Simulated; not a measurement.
# Tl2O6V2, r2SCAN: a self-consistent calculation at fixed positions

Program: an electronic-structure code (development build), plane waves with its own PAW datasets. The cell is a known structure type with other elements put in, at an estimated volume. It was generated, and needn't be a real material.

## Input

Lengths are in Å, energies in eV and positions fractional. Keys for the starting density, mixing and convergence are left out.

```yaml
crystal:
  lattice:
    - [3.9117028, 0.0, 0.0]
    - [0.0, 3.9117028, 0.0]
    - [0.0, 0.0, 7.82340561]
  atoms:
    - { symbol: Tl, position: [0.0, 0.0, 0.0] }
    - { symbol: Tl, position: [0.0, 0.0, 0.5] }
    - { symbol: O, position: [0.5, 0.5, 0.0] }
    - { symbol: O, position: [0.5, 0.5, 0.5] }
    - { symbol: O, position: [0.0, 0.5, 0.25] }
    - { symbol: O, position: [0.0, 0.5, 0.75] }
    - { symbol: O, position: [0.5, 0.0, 0.25] }
    - { symbol: O, position: [0.5, 0.0, 0.75] }
    - { symbol: V, position: [0.5, 0.5, 0.25] }
    - { symbol: V, position: [0.5, 0.5, 0.75] }
kpoints:
  mp_grid: { grid: [5, 5, 3], shift: [0.5, 0.5, 0.0] }
magnetization:
  spin_polarized: true
scf:
  occupations: { method: cold, width: 0.0481 }
hamiltonian:
  pseudopotentials: { kind: paw }
  xc: r2scan
basis:
  ecutwfc: 500
```

## Result

- Free energy: -32165.1138 eV per cell, -3216.5114 eV per atom (its zero depends on the PAW datasets)
- Energy extrapolated to zero smearing: -32165.1143 eV per cell
- Valence electrons: 88
- k-points at the start of the run: 12
- Spin: collinear
- Total spin moment of the cell: about 0.5 μB

Electrons near each atom are the smooth valence density's integral over a sphere (radii in Å: Tl 1.40, O 0.95, V 1.40). The spheres may overlap, only waves up to 11 Å⁻¹ are summed, and the values aren't ionic charges. The spin moments are the program's own, from other spheres that don't overlap.

| Atom | Electrons | Spin moment, μB |
|---|---|---|
| Tl 1 | 11.17 | -0.04 |
| Tl 2 | 11.17 | -0.04 |
| O 3 | 5.66 | -0.07 |
| O 4 | 5.66 | -0.07 |
| O 5 | 5.66 | -0.08 |
| O 6 | 5.66 | -0.08 |
| O 7 | 5.66 | -0.08 |
| O 8 | 5.66 | -0.08 |
| V 9 | 13.00 | 0.44 |
| V 10 | 13.00 | 0.44 |

Long-wave Fourier components of the smooth valence density, as the integral over the cell of the density times exp(-iG·r), in electrons:

| h k l | d, Å | Re | Im |
|---|---|---|---|
| 0 0 2 | 3.912 | -11.7 | 0.00 |
| 0 1 0 | 3.912 | -11.7 | 0.00 |
| 1 0 0 | 3.912 | -11.7 | 0.00 |
| 0 1 2 | 2.766 | 19.5 | 0.00 |
| 0 1 -2 | 2.766 | 19.5 | 0.00 |
| 1 0 2 | 2.766 | 19.5 | 0.00 |
| 1 0 -2 | 2.766 | 19.5 | 0.00 |
| 1 1 0 | 2.766 | 19.5 | 0.00 |
| 1 -1 0 | 2.766 | 19.5 | 0.00 |
| 1 1 2 | 2.258 | 17.8 | 0.00 |
| 1 1 -2 | 2.258 | 17.8 | 0.00 |
| 1 -1 2 | 2.258 | 17.8 | 0.00 |
| 1 -1 -2 | 2.258 | 17.8 | 0.00 |
| 0 0 4 | 1.956 | 35.9 | 0.00 |

This state isn't known to be the ground state.
